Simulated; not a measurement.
# VN, a composed functional: a self-consistent calculation at fixed positions

Program: an electronic-structure code (development build), plane waves with its own PAW datasets. The cell is strained, with displaced atoms. It was generated, and needn't be a real material.

## Input

Lengths are in Å, energies in eV and positions fractional. Keys for the starting density, mixing and convergence are left out.

```yaml
crystal:
  lattice:
    - [-0.007888, 2.059554, 2.050356]
    - [2.072768, 0.002384, 2.040083]
    - [2.100148, 2.076661, -0.024995]
  atoms:
    - { symbol: V, position: [0.519562, 0.502359, 0.47131], spin: 2.0 }
    - { symbol: "N", position: [0.988518, 0.995452, 0.010994], spin: 0.0 }
kpoints:
  mp_grid: { grid: [7, 7, 7], shift: [0, 0, 0] }
magnetization:
  spin_polarized: true
scf:
  occupations: { method: fermi_dirac, width: 0.0133 }
hamiltonian:
  pseudopotentials: { kind: paw }
  xc: { exchange: pbesol, correlation: pbesol, exx: { coeff: 0.293 } }
basis:
  ecutwfc: 420
```

## Result

- Free energy: -3275.8377 eV per cell, -1637.9189 eV per atom (its zero depends on the PAW datasets)
- Energy extrapolated to zero smearing: -3275.8377 eV per cell
- Valence electrons: 18
- k-points at the start of the run: 172
- Spin: collinear
- Total spin moment of the cell: about 2.0 μB

Electrons near each atom are the smooth valence density's integral over a sphere (radii in Å: V 1.40, N 1.02). The spheres may overlap, only waves up to 11 Å⁻¹ are summed, and the values aren't ionic charges. The spin moments are the program's own, from other spheres that don't overlap.

| Atom | Electrons | Spin moment, μB |
|---|---|---|
| V 1 | 13.00 | 1.46 |
| N 2 | 5.15 | 0.05 |

Long-wave Fourier components of the smooth valence density, as its integral over the cell times exp(-iG·r), in electrons:

| h k l | d, Å | Re | Im |
|---|---|---|---|
| 0 0 1 | 2.419 | -4.10 | -1.48 |
| 1 0 0 | 2.392 | -4.08 | 1.06 |
| 1 1 1 | 2.380 | -4.10 | -0.21 |
| 0 1 0 | 2.377 | -4.10 | 0.18 |
| 0 1 1 | 2.090 | 8.16 | 0.89 |
| 1 0 1 | 2.067 | 8.16 | 0.34 |
| 1 1 0 | 2.058 | 8.04 | -0.58 |
| 1 0 -1 | 1.479 | 4.55 | -0.96 |
| 1 1 2 | 1.476 | 4.63 | 0.78 |
| 0 1 -1 | 1.463 | 4.54 | -0.60 |
| 1 -1 0 | 1.463 | 4.39 | -0.33 |
| 1 2 1 | 1.454 | 4.33 | 0.15 |
| 2 1 1 | 1.453 | 4.34 | -0.17 |
| 0 1 2 | 1.267 | -1.93 | -0.95 |

This state isn't known to be the ground state.
